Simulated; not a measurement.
# Cs3CdNa2V2Cl12, a composed functional: a self-consistent calculation at fixed positions

Program: an electronic-structure code (development build), plane waves with its own PAW datasets. The cell is a crystal's, with a point defect. It was generated, and needn't be a real material.

## Input

Lengths are in Å, energies in eV and positions fractional. Keys for the starting density, mixing and convergence are left out.

```yaml
crystal:
  lattice:
    - [-5.294484, 10.285631, 5.167555]
    - [5.089005, -0.085213, 5.132502]
    - [5.040081, 5.033758, -0.036289]
  atoms:
    - { symbol: Cs, position: [0.117682, 0.383185, 0.274205] }
    - { symbol: Cs, position: [0.619028, 0.882194, 0.2498] }
    - { symbol: Cd, position: [0.346625, 0.111593, 0.758894] }
    - { symbol: Cs, position: [0.879137, 0.593257, 0.772593] }
    - { symbol: Na, position: [0.233646, 0.708884, 0.515918] }
    - { symbol: Na, position: [0.720365, 0.265332, 0.509958] }
    - { symbol: V, position: [0.005815, 0.000563, 0.967821] }
    - { symbol: V, position: [0.491001, 0.487586, 0.026197] }
    - { symbol: Cl, position: [0.089954, 0.869048, 0.797149] }
    - { symbol: Cl, position: [0.600994, 0.370644, 0.750646] }
    - { symbol: Cl, position: [0.380244, 0.601943, 0.783728] }
    - { symbol: Cl, position: [0.87711, 0.108623, 0.737837] }
    - { symbol: Cl, position: [0.386055, 0.619869, 0.27112] }
    - { symbol: Cl, position: [0.897397, 0.151064, 0.170256] }
    - { symbol: Cl, position: [0.11158, 0.819634, 0.269303] }
    - { symbol: Cl, position: [0.585056, 0.367694, 0.264223] }
    - { symbol: Cl, position: [0.372863, 0.122987, 0.224194] }
    - { symbol: Cl, position: [0.872033, 0.61598, 0.256491] }
    - { symbol: Cl, position: [0.125825, 0.357704, 0.763449] }
    - { symbol: Cl, position: [0.62857, 0.879056, 0.721718] }
kpoints:
  mp_grid: { grid: [2, 3, 3], shift: [0.5, 0.0, 0.5] }
magnetization:
  spin_polarized: false
scf:
  occupations: { method: fermi_dirac }
  lower_state_search: "off"
hamiltonian:
  pseudopotentials: { kind: paw }
  xc: { exchange: r2scan, correlation: pbesol }
basis:
  ecutwfc: 500
```

## Result

- Free energy: -47257.6717 eV per cell, -2362.8836 eV per atom (its zero depends on the PAW datasets)
- Energy extrapolated to zero smearing: -47257.3859 eV per cell
- Valence electrons: 175
- k-points at the start of the run: 9
- Spin: not polarised

Electrons near each atom are the smooth valence density's integral over a sphere (radii in Å: Cs 1.40, Cd 1.40, Na 1.40, V 1.40, Cl 1.28). The spheres may overlap, only waves up to 11 Å⁻¹ are summed, and the values aren't ionic charges.

| Atom | Electrons |
|---|---|
| Cs 1 | 6.70 |
| Cs 2 | 6.69 |
| Cd 3 | 18.43 |
| Cs 4 | 6.70 |
| Na 5 | 8.43 |
| Na 6 | 8.44 |
| V 7 | 12.25 |
| V 8 | 11.90 |
| Cl 9 | 6.44 |
| Cl 10 | 6.27 |
| Cl 11 | 6.25 |
| Cl 12 | 6.25 |
| Cl 13 | 6.26 |
| Cl 14 | 6.28 |
| Cl 15 | 6.27 |
| Cl 16 | 6.32 |
| Cl 17 | 6.22 |
| Cl 18 | 6.25 |
| Cl 19 | 6.29 |
| Cl 20 | 6.24 |

Long-wave Fourier components of the smooth valence density, as its integral over the cell times exp(-iG·r), in electrons:

| h k l | d, Å | Re | Im |
|---|---|---|---|
| 1 0 0 | 11.987 | -5.89 | -12.1 |
| 0 1 0 | 6.217 | 3.10 | -9.62 |
| 1 0 1 | 6.129 | 11.3 | -2.65 |
| 0 1 1 | 6.103 | 14.8 | 12.2 |
| 2 0 0 | 5.993 | 12.6 | 7.52 |
| 1 -1 0 | 5.966 | 9.83 | -12.2 |
| 0 0 1 | 5.890 | 10.3 | 13.2 |
| 1 1 1 | 5.835 | 12.8 | -11.4 |
| 1 1 0 | 5.159 | 23.0 | 3.85 |
| 1 -1 -1 | 5.114 | 25.0 | -5.73 |
| 2 0 1 | 5.108 | 24.8 | 2.19 |
| 2 -1 0 | 4.755 | -10.3 | 4.02 |
| 1 0 -1 | 4.716 | -5.15 | -0.96 |
| 2 1 1 | 4.671 | -11.6 | 3.18 |

This state isn't known to be the ground state.
